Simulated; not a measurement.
# N4Zn4As6, a composed functional: a self-consistent calculation at fixed positions

Program: an electronic-structure code (development build), plane waves with its own PAW datasets. The cell is a known structure type with other elements put in, at an estimated volume. It was generated, and needn't be a real material.

## Input

Lengths are in Å, energies in eV and positions fractional. Keys for the starting density, mixing and convergence are left out.

```yaml
crystal:
  lattice:
    - [0.0, 3.761795, 0.0]
    - [7.132223, -1.880897, 0.0]
    - [-0.909222, 1.880897, -8.480579]
  atoms:
    - { symbol: "N", position: [0.26694, 0.86979, 0.33591] }
    - { symbol: "N", position: [0.73306, 0.13021, 0.66409] }
    - { symbol: "N", position: [0.39248, 0.73675, 0.95179] }
    - { symbol: "N", position: [0.60752, 0.26325, 0.04821] }
    - { symbol: Zn, position: [0.03802, 0.76172, 0.68568] }
    - { symbol: Zn, position: [0.96198, 0.23828, 0.31432] }
    - { symbol: Zn, position: [0.4113, 0.4737, 0.6511] }
    - { symbol: Zn, position: [0.5887, 0.5263, 0.3489] }
    - { symbol: As, position: [0.07517, 0.02567, 0.87533] }
    - { symbol: As, position: [0.92483, 0.97433, 0.12467] }
    - { symbol: As, position: [0.15194, 0.50662, 0.20274] }
    - { symbol: As, position: [0.84806, 0.49338, 0.79726] }
    - { symbol: As, position: [0.3892, 0.23654, 0.45814] }
    - { symbol: As, position: [0.6108, 0.76346, 0.54186] }
kpoints:
  mp_grid: { grid: [5, 3, 2], shift: [0.5, 0.5, 0.5] }
magnetization:
  spin_polarized: false
scf:
  occupations: { method: fermi_dirac }
  lower_state_search: "off"
hamiltonian:
  pseudopotentials: { kind: paw }
  xc: { exchange: rpbe, correlation: pbe }
basis:
  ecutwfc: 420
```

## Result

- Free energy: -43988.0340 eV per cell, -3142.0024 eV per atom (its zero depends on the PAW datasets)
- Energy extrapolated to zero smearing: -43987.9003 eV per cell
- Valence electrons: 158
- k-points at the start of the run: 15
- Spin: not polarised

Electrons near each atom are the smooth valence density's integral over a sphere (radii in Å: N 1.02, Zn 1.40, As 1.40). The spheres may overlap, only waves up to 11 Å⁻¹ are summed, and the values aren't ionic charges.

| Atom | Electrons |
|---|---|
| N 1 | 4.25 |
| N 2 | 4.25 |
| N 3 | 4.24 |
| N 4 | 4.24 |
| Zn 5 | 11.98 |
| Zn 6 | 11.98 |
| Zn 7 | 12.04 |
| Zn 8 | 12.04 |
| As 9 | 13.92 |
| As 10 | 13.92 |
| As 11 | 14.15 |
| As 12 | 14.15 |
| As 13 | 14.35 |
| As 14 | 14.35 |

Long-wave Fourier components of the smooth valence density, as its integral over the cell times exp(-iG·r), in electrons:

| h k l | d, Å | Re | Im |
|---|---|---|---|
| 0 0 1 | 8.481 | -16.9 | 0.00 |
| 0 1 0 | 7.092 | -12.7 | 0.00 |
| 0 1 -1 | 5.750 | 32.7 | 0.00 |
| 0 1 1 | 5.176 | -0.30 | 0.00 |
| 0 0 2 | 4.240 | -16.0 | 0.00 |
| 0 1 -2 | 3.823 | 5.78 | 0.00 |
| 1 0 0 | 3.575 | 11.0 | 0.00 |
| 1 -1 1 | 3.575 | 11.0 | 0.00 |
| 0 2 0 | 3.546 | 12.3 | 0.00 |
| 1 0 1 | 3.535 | 23.8 | 0.00 |
| 1 -1 0 | 3.535 | 23.8 | 0.00 |
| 0 1 2 | 3.480 | 38.0 | 0.00 |
| 0 2 -1 | 3.403 | 30.2 | 0.00 |
| 0 2 1 | 3.154 | 31.9 | 0.00 |

This state isn't known to be the ground state.
